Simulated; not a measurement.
# Ba2NiO6W, r2SCAN +U: a self-consistent calculation at fixed positions

Program: an electronic-structure code (development build), plane waves with its own PAW datasets. The cell is a known structure type with other elements put in, at an estimated volume. It was generated, and needn't be a real material.

## Input

Lengths are in Å, energies in eV and positions fractional. Keys for the starting density, mixing and convergence are left out.

```yaml
crystal:
  lattice:
    - [0.0, 4.004216, 4.004216]
    - [4.004216, 0.0, 4.004216]
    - [4.004216, 4.004216, 0.0]
  atoms:
    - { symbol: Ba, position: [0.25, 0.25, 0.25] }
    - { symbol: Ba, position: [0.75, 0.75, 0.75] }
    - { symbol: Ni, position: [0.0, 0.0, 0.0] }
    - { symbol: O, position: [0.7375, 0.2625, 0.2625] }
    - { symbol: O, position: [0.2625, 0.7375, 0.2625] }
    - { symbol: O, position: [0.2625, 0.7375, 0.7375] }
    - { symbol: O, position: [0.7375, 0.2625, 0.7375] }
    - { symbol: O, position: [0.2625, 0.2625, 0.7375] }
    - { symbol: O, position: [0.7375, 0.7375, 0.2625] }
    - { symbol: W, position: [0.5, 0.5, 0.5] }
kpoints:
  mp_grid: { grid: [4, 4, 4], shift: [0.0, 0.0, 0.0] }
magnetization:
  spin_polarized: false
scf:
  occupations: { method: fermi_dirac }
  lower_state_search: "off"
hamiltonian:
  pseudopotentials: { kind: paw }
  xc: r2scan
  hubbard:
    projectors: all-electron-ortho-atomic
    sites:
      - { species: Ni, l: d, u_eff: 3.3 }
      - { species: W, l: d, u_eff: 1.74 }
basis:
  ecutwfc: 500
```

## Result

- Free energy: -31588.3117 eV per cell, -3158.8312 eV per atom (its zero depends on the PAW datasets)
- Energy extrapolated to zero smearing: -31588.2213 eV per cell
- Valence electrons: 88
- k-points at the start of the run: 8
- Spin: not polarised

Electrons near each atom are the smooth valence density's integral over a sphere (radii in Å: Ba 1.40, Ni 1.38, O 0.95, W 1.40). The spheres may overlap, only waves up to 11 Å⁻¹ are summed, and the values aren't ionic charges.

| Atom | Electrons |
|---|---|
| Ba 1 | 7.40 |
| Ba 2 | 7.40 |
| Ni 3 | 17.55 |
| O 4 | 5.79 |
| O 5 | 5.79 |
| O 6 | 5.79 |
| O 7 | 5.79 |
| O 8 | 5.79 |
| O 9 | 5.79 |
| W 10 | 13.68 |

Eigenvalues of the Hubbard occupation matrices (for one spin):

- Ni 3 3d: 0.64 0.64 0.99 0.99 0.99
- W 10 5d: 0.36 0.36 0.36 0.40 0.40

Long-wave Fourier components of the smooth valence density, as its integral over the cell times exp(-iG·r), in electrons:

| h k l | d, Å | Re | Im |
|---|---|---|---|
| 0 0 1 | 4.624 | 3.05 | 0.00 |
| 0 1 0 | 4.624 | 3.05 | 0.00 |
| 1 0 0 | 4.624 | 3.05 | 0.00 |
| 1 1 1 | 4.624 | 3.05 | 0.00 |
| 0 1 1 | 4.004 | 24.2 | 0.00 |
| 1 0 1 | 4.004 | 24.2 | 0.00 |
| 1 1 0 | 4.004 | 24.2 | 0.00 |
| 0 1 -1 | 2.831 | 17.4 | 0.00 |
| 1 0 -1 | 2.831 | 17.4 | 0.00 |
| 1 1 2 | 2.831 | 17.4 | 0.00 |
| 1 2 1 | 2.831 | 17.4 | 0.00 |
| 1 -1 0 | 2.831 | 17.4 | 0.00 |
| 2 1 1 | 2.831 | 17.4 | 0.00 |
| 0 1 2 | 2.415 | 7.27 | 0.00 |

A later search on this cell and these settings reached a state 1.9 meV per atom lower, so the state above isn't the ground state.
